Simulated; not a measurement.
# Ge8Li4Ca4, r2SCAN: a self-consistent calculation at fixed positions

Program: an electronic-structure code (development build), plane waves with its own PAW datasets. The cell is disordered. It was generated, and needn't be a real material.

## Input

Lengths are in Å, energies in eV and positions fractional. Keys for the starting density, mixing and convergence are left out.

```yaml
crystal:
  lattice:
    - [7.277815, 1.018884, -0.101149]
    - [0.840347, 5.423754, -1.238025]
    - [-0.977058, -0.093848, 9.040826]
  atoms:
    - { symbol: Ge, position: [0.265972, 0.469536, 0.447763] }
    - { symbol: Ge, position: [0.86624, 0.689924, 0.882514] }
    - { symbol: Ge, position: [0.510146, 0.94746, 0.873904] }
    - { symbol: Ge, position: [0.736598, 0.540911, 0.086516] }
    - { symbol: Li, position: [0.391296, 0.216437, 0.662623] }
    - { symbol: Li, position: [0.51952, 0.706696, 0.586517] }
    - { symbol: Li, position: [0.16285, 0.173191, 0.967303] }
    - { symbol: Li, position: [0.510445, 0.49855, 0.273244] }
    - { symbol: Ge, position: [0.248162, 0.711727, 0.762885] }
    - { symbol: Ge, position: [0.729473, 0.088986, 0.104089] }
    - { symbol: Ge, position: [0.046985, 0.921304, 0.541612] }
    - { symbol: Ge, position: [0.406777, 0.866065, 0.120026] }
    - { symbol: Ca, position: [0.790322, 0.179506, 0.791049] }
    - { symbol: Ca, position: [0.652521, 0.978602, 0.392995] }
    - { symbol: Ca, position: [0.092887, 0.685315, 0.182963] }
    - { symbol: Ca, position: [0.887922, 0.410615, 0.449002] }
kpoints:
  mp_grid: { grid: [3, 4, 2], shift: [0.0, 0.5, 0.5] }
magnetization:
  spin_polarized: false
scf:
  occupations: { method: fermi_dirac }
  lower_state_search: "off"
hamiltonian:
  pseudopotentials: { kind: paw }
  xc: r2scan
basis:
  ecutwfc: 500
```

## Result

- Free energy: -42531.6772 eV per cell, -2658.2298 eV per atom (its zero depends on the PAW datasets)
- Energy extrapolated to zero smearing: -42531.5614 eV per cell
- Valence electrons: 164
- k-points at the start of the run: 12
- Spin: not polarised

Electrons near each atom are the smooth valence density's integral over a sphere (radii in Å: Ge 1.40, Li 1.40, Ca 1.40). The spheres may overlap, only waves up to 11 Å⁻¹ are summed, and the values aren't ionic charges.

| Atom | Electrons |
|---|---|
| Ge 1 | 12.92 |
| Ge 2 | 12.95 |
| Ge 3 | 13.06 |
| Ge 4 | 13.07 |
| Li 5 | 2.74 |
| Li 6 | 2.80 |
| Li 7 | 2.58 |
| Li 8 | 2.90 |
| Ge 9 | 12.80 |
| Ge 10 | 12.99 |
| Ge 11 | 12.93 |
| Ge 12 | 12.94 |
| Ca 13 | 8.50 |
| Ca 14 | 8.51 |
| Ca 15 | 8.48 |
| Ca 16 | 8.45 |

Long-wave Fourier components of the smooth valence density, as its integral over the cell times exp(-iG·r), in electrons:

| h k l | d, Å | Re | Im |
|---|---|---|---|
| 0 0 1 | 8.804 | 15.1 | 0.28 |
| 1 0 0 | 7.035 | -1.49 | 12.3 |
| 1 0 -1 | 5.652 | -24.4 | 19.9 |
| 1 0 1 | 5.352 | -9.09 | 30.7 |
| 0 1 0 | 5.261 | 9.56 | 31.2 |
| 0 1 -1 | 5.032 | 17.4 | 5.04 |
| 1 1 0 | 4.878 | 1.72 | 9.85 |
| 1 1 -1 | 4.789 | -15.7 | -21.6 |
| 0 0 2 | 4.402 | 13.9 | 0.43 |
| 0 1 1 | 4.132 | 3.64 | 21.6 |
| 1 1 1 | 3.884 | -17.2 | -12.5 |
| 1 0 -2 | 3.829 | 10.3 | 7.27 |
| 0 1 -2 | 3.816 | -4.58 | -1.60 |
| 1 -1 0 | 3.762 | -32.8 | 5.99 |

This state isn't known to be the ground state.
